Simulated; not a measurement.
# HfCo2Sn, PBE: a self-consistent calculation at fixed positions

Program: an electronic-structure code (development build), plane waves with its own PAW datasets. The cell is disordered. It was generated, and needn't be a real material.

## Input

Lengths are in Å, energies in eV and positions fractional. Keys for the starting density, mixing and convergence are left out.

```yaml
crystal:
  lattice:
    - [4.173903, 0.235423, 0.017592]
    - [0.515305, 3.851129, -0.072986]
    - [0.388028, 0.390889, 4.029984]
  atoms:
    - { symbol: Hf, position: [0.261362, 0.495182, 0.017481] }
    - { symbol: Co, position: [0.71439, 0.938633, 0.010556] }
    - { symbol: Co, position: [0.653209, 0.285751, 0.493025] }
    - { symbol: Sn, position: [0.209257, 0.963076, 0.485577] }
kpoints:
  mp_grid: { grid: [5, 5, 5], shift: [0.5, 0.0, 0.5] }
magnetization:
  spin_polarized: false
scf:
  occupations: { method: fermi_dirac }
  lower_state_search: "off"
hamiltonian:
  pseudopotentials: { kind: paw }
  xc: pbe
basis:
  ecutwfc: 420
```

## Result

- Free energy: -31996.4891 eV per cell, -7999.1223 eV per atom (its zero depends on the PAW datasets)
- Energy extrapolated to zero smearing: -31996.4029 eV per cell
- Valence electrons: 74
- k-points at the start of the run: 63
- Spin: not polarised

Electrons near each atom are the smooth valence density's integral over a sphere (radii in Å: Hf 1.40, Co 1.39, Sn 1.40). The spheres may overlap, only waves up to 11 Å⁻¹ are summed, and the values aren't ionic charges.

| Atom | Electrons |
|---|---|
| Hf 1 | 24.28 |
| Co 2 | 16.78 |
| Co 3 | 16.96 |
| Sn 4 | 12.74 |

Long-wave Fourier components of the smooth valence density, as the integral over the cell of the density times exp(-iG·r), in electrons:

| h k l | d, Å | Re | Im |
|---|---|---|---|
| 1 0 0 | 4.089 | -10.3 | -4.56 |
| 0 0 1 | 4.035 | 10.2 | -4.73 |
| 0 1 0 | 3.807 | -0.53 | -6.75 |
| 1 1 0 | 3.077 | 9.22 | 25.6 |
| 1 0 1 | 3.011 | -0.26 | -6.99 |
| 0 1 1 | 2.873 | -10.4 | 14.9 |
| 1 0 -1 | 2.751 | 2.39 | -7.52 |
| 0 1 -1 | 2.675 | -9.28 | 13.3 |
| 1 1 1 | 2.610 | -18.1 | 26.6 |
| 1 -1 0 | 2.565 | -4.16 | 11.2 |
| 1 1 -1 | 2.311 | -20.1 | 24.6 |
| 1 -1 1 | 2.173 | 11.0 | 36.5 |
| 1 -1 -1 | 2.156 | 8.35 | 36.2 |
| 2 0 0 | 2.045 | -29.1 | -14.1 |

This state isn't known to be the ground state. Spin polarisation was switched off, and a magnetic state may lie much lower.
